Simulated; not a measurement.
# Sn4Co2, a composed functional: a self-consistent calculation at fixed positions

Program: an electronic-structure code (development build), plane waves with its own PAW datasets. The cell matches entry 1524261 of the Crystallography Open Database, at 1.029 times its volume per atom.

## Input

Lengths are in Å, energies in eV and positions fractional. Keys for the starting density, mixing and convergence are left out.

```yaml
crystal:
  lattice:
    - [-3.21283168, 3.21283168, 2.75450471]
    - [3.21283168, -3.21283168, 2.75450471]
    - [3.21283168, 3.21283168, -2.75450471]
  atoms:
    - { symbol: Sn, position: [0.658, 0.158, 0.816] }
    - { symbol: Sn, position: [0.158, 0.342, 0.5] }
    - { symbol: Sn, position: [0.342, 0.842, 0.184] }
    - { symbol: Sn, position: [0.842, 0.658, 0.5] }
    - { symbol: Co, position: [0.25, 0.25, 0.0] }
    - { symbol: Co, position: [0.75, 0.75, 0.0] }
kpoints:
  mp_grid: { grid: [4, 4, 4], shift: [0.5, 0.5, 0.5] }
magnetization:
  spin_polarized: false
scf:
  occupations: { method: fermi_dirac }
hamiltonian:
  pseudopotentials: { kind: paw }
  xc:
    exchange: { pbe: { weight: 1.0, kappa: 1.15, mu: 0.1028 } }
    correlation: pbe
basis:
  ecutwfc: 420
```

## Result

- Free energy: -33851.9487 eV per cell, -5641.9914 eV per atom (its zero depends on the PAW datasets)
- Energy extrapolated to zero smearing: -33851.8962 eV per cell
- Valence electrons: 90
- k-points at the start of the run: 11
- Spin: not polarised

Electrons near each atom are the smooth valence density's integral over a sphere (radii in Å: Sn 1.40, Co 1.39). The spheres may overlap, only waves up to 11 Å⁻¹ are summed, and the values aren't ionic charges.

| Atom | Electrons |
|---|---|
| Sn 1 | 12.26 |
| Sn 2 | 12.26 |
| Sn 3 | 12.26 |
| Sn 4 | 12.26 |
| Co 5 | 16.59 |
| Co 6 | 16.59 |

Long-wave Fourier components of the smooth valence density, as its integral over the cell times exp(-iG·r), in electrons:

| h k l | d, Å | Re | Im |
|---|---|---|---|
| 0 0 1 | 4.544 | 16.8 | 0.00 |
| 1 -1 0 | 4.544 | 16.8 | 0.00 |
| 1 -1 1 | 3.213 | 12.3 | 0.00 |
| 1 -1 -1 | 3.213 | 12.3 | 0.00 |
| 1 1 -1 | 2.755 | 6.03 | 0.00 |
| 1 0 1 | 2.548 | -21.3 | 0.00 |
| 0 1 1 | 2.548 | 21.3 | 0.00 |
| 0 1 -2 | 2.548 | -21.3 | 0.00 |
| 1 0 -2 | 2.548 | 21.3 | 0.00 |
| 2 -1 0 | 2.548 | 21.3 | 0.00 |
| 2 -1 -1 | 2.548 | -21.3 | 0.00 |
| 1 -2 0 | 2.548 | -21.3 | 0.00 |
| 1 -2 1 | 2.548 | 21.3 | 0.00 |
| 0 2 -1 | 2.356 | -29.4 | 0.00 |

This state isn't known to be the ground state.
